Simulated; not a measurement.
# CrN2C2S2, LDA: a self-consistent calculation at fixed positions

Program: an electronic-structure code (development build), plane waves with its own PAW datasets. The cell is a known structure type with other elements put in, at an estimated volume. It was generated, and needn't be a real material.

## Input

Lengths are in Å, energies in eV and positions fractional. Keys for the starting density, mixing and convergence are left out.

```yaml
crystal:
  lattice:
    - [0.0, 3.74277278, 0.0]
    - [5.3546751, -1.87138639, 0.0]
    - [1.7536643, 0.0, -5.9430647]
  atoms:
    - { symbol: Cr, position: [0.0, 0.0, 0.0] }
    - { symbol: "N", position: [0.86201, 0.72402, 0.82944] }
    - { symbol: "N", position: [0.13799, 0.27598, 0.17056] }
    - { symbol: C, position: [0.7618, 0.5236, 0.7829] }
    - { symbol: C, position: [0.2382, 0.4764, 0.2171] }
    - { symbol: S, position: [0.6218, 0.2436, 0.739] }
    - { symbol: S, position: [0.3782, 0.7564, 0.261] }
kpoints:
  mp_grid: { grid: [5, 4, 3], shift: [0.5, 0.5, 0.0] }
magnetization:
  spin_polarized: false
scf:
  occupations: { method: fermi_dirac, width: 0.0625 }
  lower_state_search: "off"
hamiltonian:
  pseudopotentials: { kind: paw }
  xc: lda
basis:
  ecutwfc: 420
```

## Result

- Free energy: -6293.2311 eV per cell, -899.0330 eV per atom (its zero depends on the PAW datasets)
- Energy extrapolated to zero smearing: -6293.1785 eV per cell
- Valence electrons: 44
- k-points at the start of the run: 30
- Spin: not polarised

Electrons near each atom are the smooth valence density's integral over a sphere (radii in Å: Cr 1.40, N 1.02, C 1.06, S 1.32). The spheres may overlap, only waves up to 11 Å⁻¹ are summed, and the values aren't ionic charges.

| Atom | Electrons |
|---|---|
| Cr 1 | 13.33 |
| N 2 | 5.27 |
| N 3 | 5.27 |
| C 4 | 4.85 |
| C 5 | 4.85 |
| S 6 | 5.72 |
| S 7 | 5.72 |

Long-wave Fourier components of the smooth valence density, as its integral over the cell times exp(-iG·r), in electrons:

| h k l | d, Å | Re | Im |
|---|---|---|---|
| 0 0 1 | 5.943 | 17.4 | 0.00 |
| 0 1 0 | 5.136 | 4.51 | 0.00 |
| 0 1 1 | 4.580 | 9.58 | 0.00 |
| 1 0 0 | 3.517 | 10.9 | 0.00 |
| 1 -1 0 | 3.517 | 10.9 | 0.00 |
| 0 1 -1 | 3.435 | 9.36 | 0.00 |
| 1 0 1 | 3.164 | -0.93 | 0.00 |
| 1 -1 -1 | 3.164 | -0.93 | 0.00 |
| 0 0 2 | 2.971 | -3.20 | 0.00 |
| 0 1 2 | 2.961 | 7.19 | 0.00 |
| 1 0 -1 | 2.906 | 23.3 | 0.00 |
| 1 -1 1 | 2.906 | 23.3 | 0.00 |
| 0 2 1 | 2.646 | 9.97 | 0.00 |
| 0 2 0 | 2.568 | 2.43 | 0.00 |

This state isn't known to be the ground state.
